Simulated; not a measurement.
# Ni2C2Sm, PBE: a self-consistent calculation at fixed positions

Program: an electronic-structure code (development build), plane waves with its own PAW datasets. The cell is a known structure type with other elements put in, at an estimated volume. It was generated, and needn't be a real material.

## Input

Lengths are in Å, energies in eV and positions fractional. Keys for the starting density, mixing and convergence are left out.

```yaml
crystal:
  lattice:
    - [0.0, 3.586053, 0.0]
    - [3.586053, 0.0, 0.0]
    - [1.793027, 1.793027, -4.366487]
  atoms:
    - { symbol: Ni, position: [0.75, 0.25, 0.5] }
    - { symbol: Ni, position: [0.25, 0.75, 0.5] }
    - { symbol: C, position: [0.375, 0.375, 0.25] }
    - { symbol: C, position: [0.625, 0.625, 0.75] }
    - { symbol: Sm, position: [0.0, 0.0, 0.0] }
kpoints:
  mp_grid: { grid: [5, 5, 4], shift: [0.5, 0.5, 0.0] }
magnetization:
  spin_polarized: false
scf:
  occupations: { method: fermi_dirac }
  lower_state_search: "off"
hamiltonian:
  pseudopotentials: { kind: paw }
  xc: pbe
basis:
  ecutwfc: 420
```

## Result

- Free energy: -20420.5558 eV per cell, -4084.1112 eV per atom (its zero depends on the PAW datasets)
- Energy extrapolated to zero smearing: -20420.1811 eV per cell
- Valence electrons: 60
- k-points at the start of the run: 33
- Spin: not polarised

Electrons near each atom are the smooth valence density's integral over a sphere (radii in Å: Ni 1.38, C 1.06, Sm 1.40). The spheres may overlap, only waves up to 11 Å⁻¹ are summed, and the values aren't ionic charges.

| Atom | Electrons |
|---|---|
| Ni 1 | 18.26 |
| Ni 2 | 18.26 |
| C 3 | 3.61 |
| C 4 | 3.61 |
| Sm 5 | 13.84 |

Long-wave Fourier components of the smooth valence density, as its integral over the cell times exp(-iG·r), in electrons:

| h k l | d, Å | Re | Im |
|---|---|---|---|
| 0 0 1 | 4.367 | -19.6 | 0.00 |
| 0 1 0 | 3.317 | 5.90 | 0.00 |
| 0 1 1 | 3.317 | 5.90 | 0.00 |
| 1 0 0 | 3.317 | 5.90 | 0.00 |
| 1 0 1 | 3.317 | 5.90 | 0.00 |
| 1 1 1 | 2.536 | -14.0 | 0.00 |
| 1 -1 0 | 2.536 | -14.0 | 0.00 |
| 0 1 2 | 2.260 | 8.27 | 0.00 |
| 0 1 -1 | 2.260 | 8.27 | 0.00 |
| 1 0 2 | 2.260 | 8.27 | 0.00 |
| 1 0 -1 | 2.260 | 8.27 | 0.00 |
| 1 1 0 | 2.193 | 28.3 | 0.00 |
| 1 1 2 | 2.193 | 28.3 | 0.00 |
| 1 -1 1 | 2.193 | 28.3 | 0.00 |

This state isn't known to be the ground state.
